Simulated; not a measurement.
# Li6NCd3, a composed functional: a self-consistent calculation at fixed positions

Program: an electronic-structure code (development build), plane waves with its own PAW datasets. The cell is disordered. It was generated, and needn't be a real material.

## Input

Lengths are in Å, energies in eV and positions fractional. Keys for the starting density, mixing and convergence are left out.

```yaml
crystal:
  lattice:
    - [5.079912, -0.040052, -0.130778]
    - [-1.137993, 5.223151, -0.445721]
    - [-0.088989, 0.356765, 6.144102]
  atoms:
    - { symbol: Li, position: [0.869273, 0.230667, 0.841831] }
    - { symbol: Li, position: [0.440868, 0.87407, 0.42881] }
    - { symbol: Li, position: [0.680533, 0.856742, 0.077854] }
    - { symbol: Li, position: [0.800129, 0.767257, 0.683592] }
    - { symbol: Li, position: [0.553093, 0.356271, 0.469445] }
    - { symbol: Li, position: [0.291761, 0.907638, 0.817556] }
    - { symbol: "N", position: [0.796697, 0.510995, 0.197126] }
    - { symbol: Cd, position: [0.076211, 0.462278, 0.494524] }
    - { symbol: Cd, position: [0.170596, 0.130445, 0.177749] }
    - { symbol: Cd, position: [0.399091, 0.446673, 0.862806] }
kpoints:
  mp_grid: { grid: [4, 4, 3], shift: [0.5, 0.0, 0.5] }
magnetization:
  spin_polarized: false
scf:
  occupations: { method: fermi_dirac }
  lower_state_search: "off"
hamiltonian:
  pseudopotentials: { kind: paw }
  xc: { exchange: rpbe, correlation: none }
basis:
  ecutwfc: 420
```

## Result

- Free energy: -26173.5929 eV per cell, -2617.3593 eV per atom (its zero depends on the PAW datasets)
- Energy extrapolated to zero smearing: -26173.5324 eV per cell
- Valence electrons: 83
- k-points at the start of the run: 24
- Spin: not polarised

Electrons near each atom are the smooth valence density's integral over a sphere (radii in Å: Li 1.40, N 1.02, Cd 1.40). The spheres may overlap, only waves up to 11 Å⁻¹ are summed, and the values aren't ionic charges.

| Atom | Electrons |
|---|---|
| Li 1 | 2.80 |
| Li 2 | 2.68 |
| Li 3 | 2.81 |
| Li 4 | 2.75 |
| Li 5 | 3.00 |
| Li 6 | 2.78 |
| N 7 | 4.44 |
| Cd 8 | 18.91 |
| Cd 9 | 18.85 |
| Cd 10 | 18.85 |

Long-wave Fourier components of the smooth valence density, as its integral over the cell times exp(-iG·r), in electrons:

| h k l | d, Å | Re | Im |
|---|---|---|---|
| 0 0 1 | 6.147 | 2.03 | -3.45 |
| 0 1 0 | 5.233 | -21.6 | -19.1 |
| 1 0 0 | 4.955 | 7.11 | -24.8 |
| 1 -1 0 | 4.070 | 16.4 | 7.45 |
| 0 1 -1 | 4.051 | 17.4 | 11.2 |
| 1 0 -1 | 3.949 | -12.6 | 12.4 |
| 0 1 1 | 3.921 | 4.54 | -19.5 |
| 1 0 1 | 3.772 | -17.2 | -17.2 |
| 1 -1 -1 | 3.413 | 34.4 | -4.94 |
| 1 -1 1 | 3.374 | 16.7 | -7.79 |
| 1 1 0 | 3.259 | -12.1 | -4.26 |
| 0 0 2 | 3.073 | 1.03 | 3.78 |
| 1 1 -1 | 2.943 | 35.7 | -15.4 |
| 1 1 1 | 2.820 | -6.01 | 8.40 |

This state isn't known to be the ground state.
